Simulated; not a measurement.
# Nb3Mn3Si3, PBEsol: a self-consistent calculation at fixed positions

Program: an electronic-structure code (development build), plane waves with its own PAW datasets. The cell is strained, with displaced atoms. It was generated, and needn't be a real material.

## Input

Lengths are in Å, energies in eV and positions fractional. Keys for the starting density, mixing and convergence are left out.

```yaml
crystal:
  lattice:
    - [6.704385, -0.033981, -0.006359]
    - [-3.381621, 5.742463, 0.079178]
    - [-0.003522, 0.048597, 3.643844]
  atoms:
    - { symbol: Nb, position: [0.592981, 0.032763, 0.529584] }
    - { symbol: Nb, position: [0.370789, 0.340391, 0.484005] }
    - { symbol: Nb, position: [0.998813, 0.608045, 0.443911] }
    - { symbol: Mn, position: [0.258859, 0.028798, 0.959699] }
    - { symbol: Mn, position: [0.722775, 0.733128, 0.010391] }
    - { symbol: Mn, position: [0.972511, 0.247551, 0.998696] }
    - { symbol: Si, position: [0.322786, 0.601591, 0.06555] }
    - { symbol: Si, position: [0.640498, 0.32526, 0.00273] }
    - { symbol: Si, position: [0.001779, 0.971787, 0.447274] }
kpoints:
  mp_grid: { grid: [3, 3, 5], shift: [0.0, 0.0, 0.5] }
magnetization:
  spin_polarized: false
scf:
  occupations: { method: fermi_dirac }
  lower_state_search: "off"
hamiltonian:
  pseudopotentials: { kind: paw }
  xc: pbesol
basis:
  ecutwfc: 420
```

## Result

- Free energy: -26958.2620 eV per cell, -2995.3624 eV per atom (its zero depends on the PAW datasets)
- Energy extrapolated to zero smearing: -26958.1050 eV per cell
- Valence electrons: 96
- k-points at the start of the run: 23
- Spin: not polarised

Electrons near each atom are the smooth valence density's integral over a sphere (radii in Å: Nb 1.40, Mn 1.40, Si 1.40). The spheres may overlap, only waves up to 11 Å⁻¹ are summed, and the values aren't ionic charges.

| Atom | Electrons |
|---|---|
| Nb 1 | 11.23 |
| Nb 2 | 11.60 |
| Nb 3 | 11.27 |
| Mn 4 | 14.99 |
| Mn 5 | 14.64 |
| Mn 6 | 14.65 |
| Si 7 | 3.66 |
| Si 8 | 3.96 |
| Si 9 | 3.96 |

Long-wave Fourier components of the smooth valence density, as its integral over the cell times exp(-iG·r), in electrons:

| h k l | d, Å | Re | Im |
|---|---|---|---|
| 1 -1 0 | 5.811 | 6.49 | -4.45 |
| 1 0 0 | 5.760 | 4.41 | -0.04 |
| 0 1 0 | 5.724 | 7.62 | -7.35 |
| 0 0 1 | 3.643 | 12.2 | -1.27 |
| 2 -1 0 | 3.352 | -20.8 | 4.78 |
| 1 -2 0 | 3.331 | -12.9 | -9.05 |
| 1 1 0 | 3.302 | -20.1 | -6.17 |
| 0 1 1 | 3.111 | 11.6 | 6.96 |
| 1 -1 -1 | 3.107 | 12.2 | 4.92 |
| 1 0 1 | 3.095 | 11.3 | 0.05 |
| 1 -1 1 | 3.066 | 13.8 | 3.41 |
| 1 0 -1 | 3.062 | 7.90 | 6.33 |
| 0 1 -1 | 3.037 | 5.95 | -5.58 |
| 2 -2 0 | 2.905 | 1.84 | -4.97 |

This state isn't known to be the ground state.
